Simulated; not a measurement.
# Tl3, r2SCAN: a self-consistent calculation at fixed positions

Program: an electronic-structure code (development build), plane waves with its own PAW datasets. The cell is a crystal's, with a point defect. It was generated, and needn't be a real material.

## Input

Lengths are in Å, energies in eV and positions fractional. Keys for the starting density, mixing and convergence are left out.

```yaml
crystal:
  lattice:
    - [4.908403, 0.067059, 0.12122]
    - [0.067059, 4.817017, 0.096034]
    - [0.12122, 0.096034, 4.807972]
  atoms:
    - { symbol: Tl, position: [0.047069, 0.561254, 0.502613] }
    - { symbol: Tl, position: [0.485817, 0.940241, 0.507372] }
    - { symbol: Tl, position: [0.468047, 0.516398, 0.010101] }
kpoints:
  mp_grid: { grid: [4, 4, 4], shift: [0.5, 0.5, 0.5] }
magnetization:
  spin_polarized: false
scf:
  occupations: { method: fermi_dirac }
  lower_state_search: "off"
hamiltonian:
  pseudopotentials: { kind: paw }
  xc: r2scan
basis:
  ecutwfc: 500
```

## Result

- Free energy: -34374.8998 eV per cell, -11458.2999 eV per atom (its zero depends on the PAW datasets)
- Energy extrapolated to zero smearing: -34374.8663 eV per cell
- Valence electrons: 39
- k-points at the start of the run: 32
- Spin: not polarised

Electrons near each atom are the smooth valence density's integral over a sphere (radii in Å: Tl 1.40). The spheres may overlap, only waves up to 11 Å⁻¹ are summed, and the values aren't ionic charges.

| Atom | Electrons |
|---|---|
| Tl 1 | 11.26 |
| Tl 2 | 11.27 |
| Tl 3 | 11.24 |

Long-wave Fourier components of the smooth valence density, as its integral over the cell times exp(-iG·r), in electrons:

| h k l | d, Å | Re | Im |
|---|---|---|---|
| 1 0 0 | 4.902 | -10.2 | -5.77 |
| 0 1 0 | 4.813 | -9.79 | 8.33 |
| 0 0 1 | 4.801 | -9.87 | -0.01 |
| 1 0 1 | 3.517 | -7.54 | 1.71 |
| 1 1 0 | 3.480 | -5.35 | 2.22 |
| 0 1 1 | 3.467 | -7.99 | -4.36 |
| 1 -1 0 | 3.390 | -7.75 | 3.84 |
| 1 0 -1 | 3.349 | -7.15 | 1.16 |
| 0 1 -1 | 3.335 | -7.44 | -5.61 |
| 1 1 1 | 2.906 | 17.8 | -1.34 |
| 1 -1 1 | 2.778 | 18.4 | -0.08 |
| 1 -1 -1 | 2.761 | 18.2 | 1.44 |
| 1 1 -1 | 2.737 | 16.4 | 0.20 |
| 2 0 0 | 2.451 | 14.7 | 0.12 |

This state isn't known to be the ground state.
